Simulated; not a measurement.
# Mg15O16, PBE +U: a self-consistent calculation at fixed positions

Program: an electronic-structure code (development build), plane waves with its own PAW datasets. The cell is a crystal's, with a point defect. It was generated, and needn't be a real material. It carries a charge of -1 e.

## Input

Lengths are in Å, energies in eV and positions fractional. Keys for the starting density, mixing and convergence are left out.

```yaml
crystal:
  lattice:
    - [-4.25916962, 4.25916962, 4.25916962]
    - [4.25916962, -4.25916962, 4.25916962]
    - [4.25916962, 4.25916962, -4.25916962]
  atoms:
    - { symbol: Mg, position: [0.0, 0.25, 0.75] }
    - { symbol: Mg, position: [0.0, 0.490967574, 0.490967574] }
    - { symbol: Mg, position: [0.0, 0.75, 0.25] }
    - { symbol: Mg, position: [0.259032426, 0.009032426, 0.75] }
    - { symbol: Mg, position: [0.25, 0.25, 0.5] }
    - { symbol: Mg, position: [0.25, 0.5, 0.25] }
    - { symbol: Mg, position: [0.259032426, 0.75, 0.009032426] }
    - { symbol: Mg, position: [0.5, 0.0, 0.5] }
    - { symbol: Mg, position: [0.5, 0.25, 0.25] }
    - { symbol: Mg, position: [0.5, 0.5, 0.0] }
    - { symbol: Mg, position: [0.5, 0.75, 0.75] }
    - { symbol: Mg, position: [0.75, 0.0, 0.25] }
    - { symbol: Mg, position: [0.75, 0.25, 0.0] }
    - { symbol: Mg, position: [0.740967574, 0.490967574, 0.75] }
    - { symbol: Mg, position: [0.740967574, 0.75, 0.490967574] }
    - { symbol: O, position: [0.5, 0.5, 0.5] }
    - { symbol: O, position: [0.5, 0.75, 0.25] }
    - { symbol: O, position: [0.5, 0.0, 0.0] }
    - { symbol: O, position: [0.5, 0.25, 0.75] }
    - { symbol: O, position: [0.75, 0.5, 0.25] }
    - { symbol: O, position: [0.75, 0.75, 0.0] }
    - { symbol: O, position: [0.75, 0.0, 0.75] }
    - { symbol: O, position: [0.75, 0.25, 0.5] }
    - { symbol: O, position: [0.0, 0.5, 0.0] }
    - { symbol: O, position: [0.0, 0.75, 0.75], spin: 1.0 }
    - { symbol: O, position: [0.0, 0.0, 0.5] }
    - { symbol: O, position: [0.0, 0.25, 0.25] }
    - { symbol: O, position: [0.25, 0.5, 0.75] }
    - { symbol: O, position: [0.25, 0.75, 0.5] }
    - { symbol: O, position: [0.25, 0.0, 0.25] }
    - { symbol: O, position: [0.25, 0.25, 0.0] }
kpoints:
  mp_grid: { grid: [3, 3, 3], shift: [0.5, 0.5, 0.5] }
magnetization:
  spin_polarized: true
scf:
  occupations: { method: fermi_dirac, width: 0.0172 }
hamiltonian:
  pseudopotentials: { kind: paw }
  xc: pbe
  hubbard:
    projectors: all-electron-ortho-atomic
    sites: [{ species: O, l: p, u_eff: 8.55 }]
basis:
  ecutwfc: 420
total_charge: -1
```

## Result

- Free energy: -37938.3586 eV per cell, -1223.8180 eV per atom (its zero depends on the PAW datasets)
- Energy extrapolated to zero smearing: -37938.3586 eV per cell
- Valence electrons: 247
- k-points at the start of the run: 6
- Spin: collinear

Electrons near each atom are the smooth valence density's integral over a sphere (radii in Å: Mg 1.40, O 0.95). The spheres may overlap, only waves up to 11 Å⁻¹ are summed, and the values aren't ionic charges. The spin moments are the program's own, from other spheres that don't overlap.

| Atom | Electrons | Spin moment, μB |
|---|---|---|
| Mg 1 | 9.54 | 0.00 |
| Mg 2 | 9.55 | 0.01 |
| Mg 3 | 9.54 | 0.00 |
| Mg 4 | 9.55 | 0.00 |
| Mg 5 | 9.53 | 0.00 |
| Mg 6 | 9.53 | 0.00 |
| Mg 7 | 9.55 | 0.00 |
| Mg 8 | 9.58 | 0.00 |
| Mg 9 | 9.54 | 0.00 |
| Mg 10 | 9.58 | 0.00 |
| Mg 11 | 9.54 | 0.00 |
| Mg 12 | 9.53 | 0.00 |
| Mg 13 | 9.53 | 0.00 |
| Mg 14 | 9.55 | 0.00 |
| Mg 15 | 9.55 | 0.00 |
| O 16 | 5.88 | 0.00 |
| O 17 | 5.90 | 0.00 |
| O 18 | 5.88 | 0.00 |
| O 19 | 5.90 | 0.00 |
| O 20 | 5.88 | 0.01 |
| O 21 | 5.83 | 0.00 |
| O 22 | 5.83 | 0.00 |
| O 23 | 5.88 | 0.01 |
| O 24 | 5.88 | 0.00 |
| O 25 | 5.52 | 0.84 |
| O 26 | 5.88 | 0.00 |
| O 27 | 5.84 | 0.00 |
| O 28 | 5.88 | 0.01 |
| O 29 | 5.88 | 0.01 |
| O 30 | 5.83 | 0.00 |
| O 31 | 5.83 | 0.00 |

Long-wave Fourier components of the smooth valence density, as the integral over the cell of the density times exp(-iG·r), in electrons:

| h k l | d, Å | Re | Im |
|---|---|---|---|
| 0 0 1 | 6.023 | -8.48 | -1.86 |
| 0 1 0 | 6.023 | -8.48 | -1.86 |
| 0 1 -1 | 6.023 | -10.9 | 0.00 |
| 1 0 0 | 6.023 | -10.9 | 0.00 |
| 1 0 -1 | 6.023 | -8.48 | 1.86 |
| 1 -1 0 | 6.023 | -8.48 | 1.86 |
| 1 1 -1 | 4.259 | -8.15 | 0.00 |
| 1 -1 1 | 4.259 | -8.15 | 0.00 |
| 1 -1 -1 | 4.259 | -7.51 | -0.94 |
| 0 1 1 | 3.478 | -5.61 | 0.87 |
| 0 1 -2 | 3.478 | -7.55 | 1.60 |
| 0 2 -1 | 3.478 | -7.55 | -1.60 |
| 1 0 1 | 3.478 | -7.55 | -1.60 |
| 1 0 -2 | 3.478 | -5.61 | -0.87 |

This state isn't known to be the ground state.
